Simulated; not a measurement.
# Y3Ga3Mg3, r2SCAN: a self-consistent calculation at fixed positions

Program: an electronic-structure code (development build), plane waves with its own PAW datasets. The cell is a slab in vacuum. It was generated, and needn't be a real material.

## Input

Lengths are in Å, energies in eV and positions fractional. Keys for the starting density, mixing and convergence are left out.

```yaml
crystal:
  lattice:
    - [7.144461, 0.0, 0.0]
    - [3.766028, 6.015736, 0.0]
    - [0.0, 0.0, 19.63273461]
  atoms:
    - { symbol: "Y", position: [0.602629, 0.329901, 0.56704962] }
    - { symbol: "Y", position: [0.386361, 0.959225, 0.52943402] }
    - { symbol: "Y", position: [0.012885, 0.523779, 0.55665284] }
    - { symbol: Ga, position: [0.324186, 0.269602, 0.43744746] }
    - { symbol: Ga, position: [0.648367, 0.675619, 0.44552124] }
    - { symbol: Ga, position: [0.027337, 0.025339, 0.55547445] }
    - { symbol: Mg, position: [0.262179, 0.778043, 0.43305255] }
    - { symbol: Mg, position: [0.775811, 0.002356, 0.43295039] }
    - { symbol: Mg, position: [0.991718, 0.242497, 0.4414008] }
kpoints:
  mp_grid: { grid: [3, 3, 1], shift: [0.0, 0.5, 0.0] }
magnetization:
  spin_polarized: false
scf:
  occupations: { method: fermi_dirac }
  lower_state_search: "off"
hamiltonian:
  pseudopotentials: { kind: paw }
  xc: r2scan
efield:
  axis: 3
  dipole_correction: true
basis:
  ecutwfc: 500
```

## Result

- Free energy: -28723.4950 eV per cell, -3191.4994 eV per atom (its zero depends on the PAW datasets)
- Energy extrapolated to zero smearing: -28723.3617 eV per cell
- Valence electrons: 102
- k-points at the start of the run: 5
- Spin: not polarised

Electrons near each atom are the smooth valence density's integral over a sphere (radii in Å: Y 1.40, Ga 1.40, Mg 1.40). The spheres may overlap, only waves up to 11 Å⁻¹ are summed, and the values aren't ionic charges.

| Atom | Electrons |
|---|---|
| Y 1 | 8.77 |
| Y 2 | 9.24 |
| Y 3 | 8.72 |
| Ga 4 | 11.98 |
| Ga 5 | 12.13 |
| Ga 6 | 12.27 |
| Mg 7 | 9.02 |
| Mg 8 | 8.84 |
| Mg 9 | 9.16 |

Long-wave Fourier components of the smooth valence density, as its integral over the cell times exp(-iG·r), in electrons:

| h k l | d, Å | Re | Im |
|---|---|---|---|
| 0 0 1 | 19.633 | -93.8 | -6.40 |
| 0 0 2 | 9.816 | 71.7 | 11.7 |
| 0 0 3 | 6.544 | -41.5 | -14.9 |
| 1 1 0 | 6.229 | 1.65 | -12.1 |
| 1 0 0 | 6.056 | 4.13 | -4.03 |
| 0 1 0 | 6.016 | 11.7 | -7.45 |
| 1 1 1 | 5.938 | -2.02 | 16.1 |
| 1 1 -1 | 5.938 | -0.05 | 7.61 |
| 1 0 1 | 5.787 | -4.50 | 7.73 |
| 1 0 -1 | 5.787 | -2.96 | 0.10 |
| 0 1 1 | 5.752 | -8.88 | 5.55 |
| 0 1 -1 | 5.752 | -13.2 | 7.61 |
| 1 1 2 | 5.260 | 1.25 | -18.8 |
| 1 1 -2 | 5.260 | -2.41 | -3.49 |

This state isn't known to be the ground state.
